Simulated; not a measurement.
# NdRh3B2, PBE: a self-consistent calculation at fixed positions

Program: an electronic-structure code (development build), plane waves with its own PAW datasets. The cell is strained, with displaced atoms. It was generated, and needn't be a real material.

## Input

Lengths are in Å, energies in eV and positions fractional. Keys for the starting density, mixing and convergence are left out.

```yaml
crystal:
  lattice:
    - [5.390125, -0.070205, 0.003157]
    - [-2.755862, 4.621993, 0.027759]
    - [0.001801, 0.019326, 3.093512]
  atoms:
    - { symbol: Nd, position: [0.944589, 0.00097, 0.996928] }
    - { symbol: Rh, position: [0.485553, 0.991351, 0.478083] }
    - { symbol: Rh, position: [0.526049, 0.539807, 0.53362] }
    - { symbol: Rh, position: [0.981993, 0.477341, 0.465625] }
    - { symbol: B, position: [0.331071, 0.718476, 0.040179] }
    - { symbol: B, position: [0.690224, 0.369369, 0.965747] }
kpoints:
  mp_grid: { grid: [4, 4, 6], shift: [0.0, 0.0, 0.0] }
magnetization:
  spin_polarized: false
scf:
  occupations: { method: fermi_dirac }
  lower_state_search: "off"
hamiltonian:
  pseudopotentials: { kind: paw }
  xc: pbe
basis:
  ecutwfc: 420
```

## Result

- Free energy: -26852.7458 eV per cell, -4475.4576 eV per atom (its zero depends on the PAW datasets)
- Energy extrapolated to zero smearing: -26852.4875 eV per cell
- Valence electrons: 71
- k-points at the start of the run: 52
- Spin: not polarised

Electrons near each atom are the smooth valence density's integral over a sphere (radii in Å: Nd 1.40, Rh 1.40, B 1.15). The spheres may overlap, only waves up to 11 Å⁻¹ are summed, and the values aren't ionic charges.

| Atom | Electrons |
|---|---|
| Nd 1 | 11.81 |
| Rh 2 | 16.98 |
| Rh 3 | 16.70 |
| Rh 4 | 16.89 |
| B 5 | 3.37 |
| B 6 | 3.19 |

Long-wave Fourier components of the smooth valence density, as its integral over the cell times exp(-iG·r), in electrons:

| h k l | d, Å | Re | Im |
|---|---|---|---|
| 1 -1 0 | 4.700 | -7.20 | 4.03 |
| 1 0 0 | 4.594 | -6.26 | 6.08 |
| 0 1 0 | 4.585 | -5.32 | 2.72 |
| 0 0 1 | 3.093 | -22.7 | -1.51 |
| 2 -1 0 | 2.694 | -3.40 | 5.12 |
| 1 -2 0 | 2.689 | -2.24 | -1.60 |
| 1 1 0 | 2.629 | -2.88 | -6.58 |
| 1 -1 -1 | 2.590 | 12.7 | -4.65 |
| 0 1 1 | 2.580 | 12.6 | -2.47 |
| 1 -1 1 | 2.578 | 13.1 | 6.30 |
| 1 0 1 | 2.575 | 12.4 | -2.32 |
| 1 0 -1 | 2.557 | 13.7 | 2.63 |
| 0 1 -1 | 2.549 | 13.0 | -0.05 |
| 2 -2 0 | 2.350 | 27.8 | 4.21 |

This state isn't known to be the ground state.
